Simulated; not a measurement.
# Tm2P4Cu2, a composed functional: a self-consistent calculation at fixed positions

Program: an electronic-structure code (development build), plane waves with its own PAW datasets. The cell is a known structure type with other elements put in, then strained and with its atoms displaced. It was generated, and needn't be a real material.

## Input

Lengths are in Å, energies in eV and positions fractional. Keys for the starting density, mixing and convergence are left out.

```yaml
crystal:
  lattice:
    - [3.677824, 0.02234, -0.036197]
    - [0.02234, 3.669779, 0.011492]
    - [-0.091798, 0.029146, 9.31126]
  atoms:
    - { symbol: Tm, position: [0.258861, 0.260029, 0.2376] }
    - { symbol: Tm, position: [0.811748, 0.787838, 0.792652] }
    - { symbol: P, position: [0.755967, 0.221256, 0.992416] }
    - { symbol: P, position: [0.230978, 0.761467, 0.007249] }
    - { symbol: P, position: [0.687309, 0.763827, 0.344785] }
    - { symbol: P, position: [0.231502, 0.24345, 0.662291] }
    - { symbol: Cu, position: [0.755092, 0.241851, 0.507946] }
    - { symbol: Cu, position: [0.251408, 0.764708, 0.510278] }
kpoints:
  mp_grid: { grid: [5, 5, 2], shift: [0.0, 0.5, 0.0] }
magnetization:
  spin_polarized: false
scf:
  occupations: { method: fermi_dirac }
  lower_state_search: "off"
hamiltonian:
  pseudopotentials: { kind: paw }
  xc:
    exchange: { pbe: { weight: 1.0, kappa: 0.903, mu: 0.2001 } }
    correlation: { pbe: { weight: 1.0, beta: 0.0347 } }
basis:
  ecutwfc: 420
```

## Result

- Free energy: -42108.6970 eV per cell, -5263.5871 eV per atom (its zero depends on the PAW datasets)
- Energy extrapolated to zero smearing: -42108.3758 eV per cell
- Valence electrons: 104
- k-points at the start of the run: 26
- Spin: not polarised

Electrons near each atom are the smooth valence density's integral over a sphere (radii in Å: Tm 1.40, P 1.39, Cu 1.40). The spheres may overlap, only waves up to 11 Å⁻¹ are summed, and the values aren't ionic charges.

| Atom | Electrons |
|---|---|
| Tm 1 | 21.12 |
| Tm 2 | 21.26 |
| P 3 | 4.66 |
| P 4 | 4.65 |
| P 5 | 4.90 |
| P 6 | 4.90 |
| Cu 7 | 19.07 |
| Cu 8 | 19.10 |

Long-wave Fourier components of the smooth valence density, as its integral over the cell times exp(-iG·r), in electrons:

| h k l | d, Å | Re | Im |
|---|---|---|---|
| 0 0 1 | 9.310 | -25.1 | 1.51 |
| 0 0 2 | 4.655 | 1.72 | 3.14 |
| 1 0 0 | 3.677 | 5.75 | -1.42 |
| 0 1 0 | 3.670 | 6.31 | -0.45 |
| 1 0 -1 | 3.443 | 30.3 | -5.35 |
| 0 1 1 | 3.421 | -29.6 | 8.07 |
| 0 1 -1 | 3.406 | 27.9 | -1.92 |
| 1 0 1 | 3.397 | -26.1 | 11.0 |
| 0 0 3 | 3.103 | -37.0 | 9.37 |
| 1 0 -2 | 2.914 | 10.0 | 0.91 |
| 0 1 2 | 2.891 | -12.2 | 4.28 |
| 0 1 -2 | 2.873 | 12.5 | 0.53 |
| 1 0 2 | 2.858 | -16.6 | 5.46 |
| 1 1 0 | 2.614 | 1.20 | 8.70 |

This state isn't known to be the ground state.
